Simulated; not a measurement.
# V4B4, a composed functional: a self-consistent calculation at fixed positions

Program: an electronic-structure code (development build), plane waves with its own PAW datasets. The cell is a slab in vacuum. It was generated, and needn't be a real material.

## Input

Lengths are in Å, energies in eV and positions fractional. Keys for the starting density, mixing and convergence are left out.

```yaml
crystal:
  lattice:
    - [2.995708, 0.0, 0.0]
    - [-0.02448, -4.287333, 0.0]
    - [0.0, 0.0, 15.489655]
  atoms:
    - { symbol: V, position: [0.801061, 0.888026, 0.144683], spin: 2.0 }
    - { symbol: V, position: [0.761281, 0.224453, 0.358512], spin: -2.0 }
    - { symbol: V, position: [0.248264, 0.429843, 0.110187], spin: 2.0 }
    - { symbol: V, position: [0.276319, 0.740211, 0.29353], spin: -2.0 }
    - { symbol: B, position: [0.714635, 0.176182, 0.032968], spin: 0.0 }
    - { symbol: B, position: [0.832301, 0.406135, 0.209654], spin: 0.0 }
    - { symbol: B, position: [0.254972, 0.950085, 0.045095], spin: 0.0 }
    - { symbol: B, position: [0.323258, 0.223139, 0.218779], spin: 0.0 }
kpoints:
  mp_grid: { grid: [6, 4, 1], shift: [0.0, 0.5, 0.0] }
magnetization:
  spin_polarized: true
scf:
  occupations: { method: methfessel_paxton, width: 0.0704 }
hamiltonian:
  pseudopotentials: { kind: paw }
  xc: { exchange: { b88: 0.45, rpw86: 0.55 }, correlation: lyp }
basis:
  ecutwfc: 420
```

## Result

- Free energy: -12338.7498 eV per cell, -1542.3437 eV per atom (its zero depends on the PAW datasets)
- Energy extrapolated to zero smearing: -12338.7495 eV per cell
- Valence electrons: 64
- k-points at the start of the run: 12
- Spin: collinear
- Total spin moment of the cell: about -1.3 μB

Electrons near each atom are the smooth valence density's integral over a sphere (radii in Å: V 1.40, B 1.15). The spheres may overlap, only waves up to 11 Å⁻¹ are summed, and the values aren't ionic charges. The spin moments are the program's own, from other spheres that don't overlap.

| Atom | Electrons | Spin moment, μB |
|---|---|---|
| V 1 | 12.81 | 0.01 |
| V 2 | 11.91 | -1.19 |
| V 3 | 13.09 | -0.01 |
| V 4 | 12.15 | 0.21 |
| B 5 | 3.01 | 0.00 |
| B 6 | 3.47 | 0.01 |
| B 7 | 3.07 | -0.01 |
| B 8 | 3.46 | 0.01 |

Long-wave Fourier components of the smooth valence density, as the integral over the cell of the density times exp(-iG·r), in electrons:

| h k l | d, Å | Re | Im |
|---|---|---|---|
| 0 0 1 | 15.490 | 13.2 | -47.4 |
| 0 0 2 | 7.745 | -13.6 | -10.3 |
| 0 0 3 | 5.163 | 2.90 | -10.9 |
| 0 1 0 | 4.287 | 1.00 | -1.90 |
| 0 1 1 | 4.132 | 0.33 | 1.98 |
| 0 1 -1 | 4.132 | -1.97 | 2.61 |
| 0 0 4 | 3.872 | -17.8 | -11.8 |
| 0 1 2 | 3.751 | 4.68 | -4.81 |
| 0 1 -2 | 3.751 | -4.57 | -8.80 |
| 0 1 3 | 3.298 | -8.50 | -3.20 |
| 0 1 -3 | 3.298 | 10.4 | -5.07 |
| 0 0 5 | 3.098 | -12.2 | 13.8 |
| 1 0 0 | 2.996 | 1.66 | -0.52 |
| 1 0 1 | 2.941 | 0.66 | -5.64 |

This state isn't known to be the ground state.
